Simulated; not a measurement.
# S4In4, PBE0: a self-consistent calculation at fixed positions

Program: an electronic-structure code (development build), plane waves with its own PAW datasets. The cell is a known structure type with other elements put in, at an estimated volume. It was generated, and needn't be a real material.

## Input

Lengths are in Å, energies in eV and positions fractional. Keys for the starting density, mixing and convergence are left out.

```yaml
crystal:
  lattice:
    - [10.596143, 0.0, 0.0]
    - [0.0, 3.951919, 0.0]
    - [0.216538, 0.0, 4.427399]
  atoms:
    - { symbol: S, position: [0.16, 0.5, 0.482] }
    - { symbol: S, position: [0.84, 0.5, 0.518] }
    - { symbol: S, position: [0.34, 0.0, 0.018] }
    - { symbol: S, position: [0.66, 0.0, 0.982] }
    - { symbol: In, position: [0.384, 0.5, 0.621] }
    - { symbol: In, position: [0.616, 0.5, 0.379] }
    - { symbol: In, position: [0.116, 0.0, 0.879] }
    - { symbol: In, position: [0.884, 0.0, 0.121] }
kpoints:
  mp_grid: { grid: [1, 3, 3], shift: [0, 0, 0] }
magnetization:
  spin_polarized: false
scf:
  occupations: { method: fermi_dirac }
hamiltonian:
  pseudopotentials: { kind: paw }
  xc: pbe0
basis:
  ecutwfc: 420
```

## Result

The hybrid ran on the mesh above. Its free energy and density were then corrected to a 2×5×4 mesh, by adding the change that a PBE run showed between the two meshes.

- Free energy: -26019.3714 eV per cell, -3252.4214 eV per atom (its zero depends on the PAW datasets)
- Valence electrons: 76
- k-points at the start of the run: 4
- Spin: not polarised

Electrons near each atom are the smooth valence density's integral over a sphere (radii in Å: S 1.32, In 1.40). The spheres may overlap, only waves up to 11 Å⁻¹ are summed, and the values aren't ionic charges.

| Atom | Electrons |
|---|---|
| S 1 | 5.32 |
| S 2 | 5.32 |
| S 3 | 5.32 |
| S 4 | 5.32 |
| In 5 | 11.45 |
| In 6 | 11.45 |
| In 7 | 11.45 |
| In 8 | 11.45 |

Long-wave Fourier components of the smooth valence density, as the integral over the cell of the density times exp(-iG·r), in electrons:

| h k l | d, Å | Re | Im |
|---|---|---|---|
| 2 0 0 | 5.292 | -3.13 | 0.00 |
| 1 0 1 | 4.157 | 27.8 | 0.00 |
| 1 0 -1 | 4.015 | -3.63 | 0.00 |
| 1 1 0 | 3.702 | 18.8 | 0.00 |
| 1 -1 0 | 3.702 | 18.8 | 0.00 |
| 0 1 1 | 2.948 | 32.0 | 0.00 |
| 0 1 -1 | 2.948 | 32.0 | 0.00 |
| 3 0 1 | 2.827 | 13.7 | 0.00 |
| 3 0 -1 | 2.696 | -17.8 | 0.00 |
| 4 0 0 | 2.646 | -30.9 | 0.00 |
| 3 1 0 | 2.632 | -7.12 | 0.00 |
| 3 -1 0 | 2.632 | -7.12 | 0.00 |
| 2 1 1 | 2.612 | 17.8 | 0.00 |
| 2 -1 1 | 2.612 | 17.8 | 0.00 |

This state isn't known to be the ground state.
